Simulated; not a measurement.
# F3KMn, PBE0: a self-consistent calculation at fixed positions

Program: an electronic-structure code (development build), plane waves with its own PAW datasets. The cell is strained, with displaced atoms. It was generated, and needn't be a real material.

## Input

Lengths are in Å, energies in eV and positions fractional. Keys for the starting density, mixing and convergence are left out.

```yaml
crystal:
  lattice:
    - [3.951286, 0.048465, 0.010348]
    - [0.048465, 4.023233, 0.015665]
    - [0.010348, 0.015665, 4.088513]
  atoms:
    - { symbol: F, position: [0.500229, 0.998812, 0.99767] }
    - { symbol: F, position: [0.01221, 0.504292, 0.003822] }
    - { symbol: F, position: [0.993113, 0.00647, 0.500987] }
    - { symbol: K, position: [0.492496, 0.501779, 0.496123] }
    - { symbol: Mn, position: [0.003286, 0.995864, 0.999682], spin: 4.5 }
kpoints:
  mp_grid: { grid: [3, 3, 3], shift: [0, 0, 0] }
magnetization:
  spin_polarized: true
scf:
  occupations: { method: cold, width: 0.0916 }
hamiltonian:
  pseudopotentials: { kind: paw }
  xc: pbe0
basis:
  ecutwfc: 420
```

## Result

The hybrid ran on the mesh above. Its free energy and density were then corrected to a 5×5×5 mesh, by adding the change that a PBE run showed between the two meshes.

- Free energy: -7867.5182 eV per cell, -1573.5036 eV per atom (its zero depends on the PAW datasets)
- Valence electrons: 45
- k-points at the start of the run: 14
- Spin: collinear
- Total spin moment of the cell: about 5.0 μB

Electrons near each atom are the smooth valence density's integral over a sphere (radii in Å: F 0.96, K 1.40, Mn 1.40). The spheres may overlap, only waves up to 11 Å⁻¹ are summed, and the values aren't ionic charges. The spin moments are the program's own, from other spheres that don't overlap.

| Atom | Electrons | Spin moment, μB |
|---|---|---|
| F 1 | 6.82 | 0.08 |
| F 2 | 6.81 | 0.08 |
| F 3 | 6.80 | 0.07 |
| K 4 | 7.84 | 0.00 |
| Mn 5 | 14.70 | 4.10 |

Long-wave Fourier components of the smooth valence density, as its integral over the cell times exp(-iG·r), in electrons:

| h k l | d, Å | Re | Im |
|---|---|---|---|
| 0 0 1 | 4.088 | 11.8 | -0.15 |
| 0 1 0 | 4.022 | 11.8 | 0.34 |
| 1 0 0 | 3.950 | 11.7 | -0.74 |
| 0 1 1 | 2.878 | 9.55 | 1.00 |
| 0 1 -1 | 2.856 | 9.49 | 0.23 |
| 1 1 0 | 2.853 | 9.51 | 0.77 |
| 1 0 1 | 2.848 | 9.43 | -0.66 |
| 1 0 -1 | 2.834 | 9.43 | -0.58 |
| 1 -1 0 | 2.785 | 9.27 | 0.57 |
| 1 1 1 | 2.350 | -9.09 | 0.35 |
| 1 1 -1 | 2.330 | -9.03 | 0.36 |
| 1 -1 -1 | 2.304 | -8.90 | -0.74 |
| 1 -1 1 | 2.300 | -8.86 | -0.74 |
| 0 0 2 | 2.044 | 23.3 | 0.05 |

This state isn't known to be the ground state.
